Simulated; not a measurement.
# Ni3Gd, PBE: a self-consistent calculation at fixed positions

Program: an electronic-structure code (development build), plane waves with its own PAW datasets. The cell is a known structure type with other elements put in, at an estimated volume. It was generated, and needn't be a real material.

## Input

Lengths are in Å, energies in eV and positions fractional. Keys for the starting density, mixing and convergence are left out.

```yaml
crystal:
  lattice:
    - [3.979037, 0.0, 0.0]
    - [0.0, 3.979037, 0.0]
    - [0.0, 0.0, 3.979037]
  atoms:
    - { symbol: Ni, position: [0.0, 0.5, 0.5] }
    - { symbol: Ni, position: [0.5, 0.0, 0.5] }
    - { symbol: Ni, position: [0.5, 0.5, 0.0] }
    - { symbol: Gd, position: [0.0, 0.0, 0.0] }
kpoints:
  mp_grid: { grid: [5, 5, 5], shift: [0.5, 0.5, 0.5] }
magnetization:
  spin_polarized: false
scf:
  occupations: { method: fermi_dirac }
  lower_state_search: "off"
hamiltonian:
  pseudopotentials: { kind: paw }
  xc: pbe
basis:
  ecutwfc: 420
```

## Result

- Free energy: -26844.8341 eV per cell, -6711.2085 eV per atom (its zero depends on the PAW datasets)
- Energy extrapolated to zero smearing: -26844.3705 eV per cell
- Valence electrons: 72
- k-points at the start of the run: 10
- Spin: not polarised

Electrons near each atom are the smooth valence density's integral over a sphere (radii in Å: Ni 1.38, Gd 1.40). The spheres may overlap, only waves up to 11 Å⁻¹ are summed, and the values aren't ionic charges.

| Atom | Electrons |
|---|---|
| Ni 1 | 17.40 |
| Ni 2 | 17.40 |
| Ni 3 | 17.40 |
| Gd 4 | 16.04 |

Long-wave Fourier components of the smooth valence density, as its integral over the cell times exp(-iG·r), in electrons:

| h k l | d, Å | Re | Im |
|---|---|---|---|
| 0 0 1 | 3.979 | -2.35 | 0.00 |
| 0 1 0 | 3.979 | -2.35 | 0.00 |
| 1 0 0 | 3.979 | -2.35 | 0.00 |
| 0 1 1 | 2.814 | -3.25 | 0.00 |
| 0 1 -1 | 2.814 | -3.25 | 0.00 |
| 1 0 1 | 2.814 | -3.25 | 0.00 |
| 1 0 -1 | 2.814 | -3.25 | 0.00 |
| 1 1 0 | 2.814 | -3.25 | 0.00 |
| 1 -1 0 | 2.814 | -3.25 | 0.00 |
| 1 1 1 | 2.297 | 42.8 | 0.00 |
| 1 1 -1 | 2.297 | 42.8 | 0.00 |
| 1 -1 1 | 2.297 | 42.8 | 0.00 |
| 1 -1 -1 | 2.297 | 42.8 | 0.00 |
| 0 0 2 | 1.990 | 37.8 | 0.00 |

This state isn't known to be the ground state.
